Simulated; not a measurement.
# OCH2, PBE: a self-consistent calculation at fixed positions

Program: an electronic-structure code (development build), plane waves with its own PAW datasets. The system is an isolated atom, molecule or cluster in a periodic box.

## Input

Lengths are in Å, energies in eV and positions fractional. Keys for the starting density, mixing and convergence are left out.

```yaml
crystal:
  lattice:
    - [9.613049, 0.0, 0.0]
    - [0.0, 9.447752, 0.0]
    - [0.0, 0.0, 9.731163]
  atoms:
    - { symbol: O, position: [0.57515324, 0.567720165, 0.419690108] }
    - { symbol: C, position: [0.481281379, 0.50627796, 0.482090556] }
    - { symbol: H, position: [0.461237927, 0.541577889, 0.580309892] }
    - { symbol: H, position: [0.42484676, 0.432279835, 0.434444426] }
kpoints:
  mp_grid: { grid: [1, 1, 1], shift: [0.0, 0.0, 0.0] }
magnetization:
  spin_polarized: false
scf:
  occupations: { method: cold, width: 0.0323 }
  lower_state_search: "off"
hamiltonian:
  pseudopotentials: { kind: paw }
  xc: pbe
basis:
  ecutwfc: 420
```

## Result

- Free energy: -848.4818 eV per cell, -212.1205 eV per atom (its zero depends on the PAW datasets)
- Energy extrapolated to zero smearing: -848.4818 eV per cell
- Valence electrons: 12
- k-points at the start of the run: 1
- Spin: not polarised

Electrons near each atom are the smooth valence density's integral over a sphere (radii in Å: O 0.95, C 1.06, H 0.66). The spheres may overlap, only waves up to 11 Å⁻¹ are summed, and the values aren't ionic charges.

| Atom | Electrons |
|---|---|
| O 1 | 5.87 |
| C 2 | 5.13 |
| H 3 | 0.96 |
| H 4 | 1.00 |

Long-wave Fourier components of the smooth valence density, as its integral over the cell times exp(-iG·r), in electrons:

| h k l | d, Å | Re | Im |
|---|---|---|---|
| 0 0 1 | 9.731 | -10.5 | -3.28 |
| 1 0 0 | 9.613 | -10.7 | 1.74 |
| 0 1 0 | 9.448 | -10.8 | 2.52 |
| 1 0 1 | 6.839 | 10.6 | 1.41 |
| 1 0 -1 | 6.839 | 8.16 | -4.21 |
| 0 1 1 | 6.779 | 10.4 | 0.75 |
| 0 1 -1 | 6.779 | 8.56 | -5.01 |
| 1 1 0 | 6.738 | 8.42 | -3.66 |
| 1 -1 0 | 6.738 | 10.9 | 0.71 |
| 1 1 1 | 5.540 | -9.32 | 1.15 |
| 1 1 -1 | 5.540 | -5.58 | 4.90 |
| 1 -1 1 | 5.540 | -9.80 | -3.74 |
| 1 -1 -1 | 5.540 | -9.26 | 2.40 |
| 0 0 2 | 4.866 | 6.89 | 5.20 |

This state isn't known to be the ground state.
